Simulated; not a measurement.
# Br2B2H10N2, PBE: a self-consistent calculation at fixed positions

Program: an electronic-structure code (development build), plane waves with its own PAW datasets. The cell is a crystal's, with a point defect. It was generated, and needn't be a real material.

## Input

Lengths are in Å, energies in eV and positions fractional. Keys for the starting density, mixing and convergence are left out.

```yaml
crystal:
  lattice:
    - [3.475552, 2.97592, 0.012006]
    - [3.517723, -3.023644, 0.019678]
    - [-0.039192, 0.01074, -8.732966]
  atoms:
    - { symbol: Br, position: [0.639807, 0.340439, 0.157144] }
    - { symbol: Br, position: [0.351502, 0.654511, 0.663752] }
    - { symbol: B, position: [0.873994, 0.148382, 0.978248] }
    - { symbol: H, position: [0.132332, 0.855534, 0.475861] }
    - { symbol: "N", position: [0.098783, 0.894539, 0.044755] }
    - { symbol: "N", position: [0.88781, 0.102473, 0.5496] }
    - { symbol: B, position: [0.988192, 0.302572, 0.914049] }
    - { symbol: H, position: [0.032888, 0.688626, 0.403588] }
    - { symbol: H, position: [0.68731, 0.024539, 0.909592] }
    - { symbol: H, position: [0.315249, 0.964528, 0.406831] }
    - { symbol: H, position: [0.209717, 0.797076, 0.943882] }
    - { symbol: H, position: [0.794256, 0.206042, 0.452107] }
    - { symbol: H, position: [0.036348, 0.728477, 0.114669] }
    - { symbol: H, position: [0.980389, 0.260547, 0.617876] }
    - { symbol: H, position: [0.251442, 0.000643, 0.1308] }
    - { symbol: H, position: [0.745928, 0.009129, 0.628595] }
kpoints:
  mp_grid: { grid: [4, 4, 2], shift: [0.5, 0.0, 0.0] }
magnetization:
  spin_polarized: false
scf:
  occupations: { method: fermi_dirac }
  lower_state_search: "off"
hamiltonian:
  pseudopotentials: { kind: paw }
  xc: pbe
basis:
  ecutwfc: 420
```

## Result

- Free energy: -6791.9880 eV per cell, -424.4993 eV per atom (its zero depends on the PAW datasets)
- Energy extrapolated to zero smearing: -6791.9142 eV per cell
- Valence electrons: 40
- k-points at the start of the run: 16
- Spin: not polarised

Electrons near each atom are the smooth valence density's integral over a sphere (radii in Å: Br 1.40, B 1.15, H 0.66, N 1.02). The spheres may overlap, only waves up to 11 Å⁻¹ are summed, and the values aren't ionic charges.

| Atom | Electrons |
|---|---|
| Br 1 | 6.10 |
| Br 2 | 5.97 |
| B 3 | 4.43 |
| H 4 | 0.57 |
| N 5 | 5.38 |
| N 6 | 5.33 |
| B 7 | 3.22 |
| H 8 | 0.55 |
| H 9 | 0.69 |
| H 10 | 0.51 |
| H 11 | 0.83 |
| H 12 | 0.92 |
| H 13 | 0.86 |
| H 14 | 0.86 |
| H 15 | 0.70 |
| H 16 | 0.83 |

Long-wave Fourier components of the smooth valence density, as its integral over the cell times exp(-iG·r), in electrons:

| h k l | d, Å | Re | Im |
|---|---|---|---|
| 0 0 1 | 8.733 | 3.39 | 1.56 |
| 0 1 0 | 4.585 | 5.51 | -2.35 |
| 1 0 0 | 4.522 | 6.87 | 0.97 |
| 0 0 2 | 4.366 | 8.81 | -10.1 |
| 0 1 -1 | 4.072 | 2.54 | -1.27 |
| 0 1 1 | 4.046 | -1.95 | -1.53 |
| 1 0 -1 | 4.022 | -0.46 | -0.95 |
| 1 0 1 | 4.009 | 4.13 | 0.59 |
| 1 1 0 | 3.496 | 17.7 | -0.35 |
| 1 1 -1 | 3.256 | 0.01 | -1.00 |
| 1 1 1 | 3.236 | 1.46 | -0.34 |
| 0 1 -2 | 3.174 | 7.40 | -1.43 |
| 0 1 2 | 3.150 | 8.21 | -1.36 |
| 1 0 -2 | 3.147 | 8.64 | -0.20 |

This state isn't known to be the ground state.
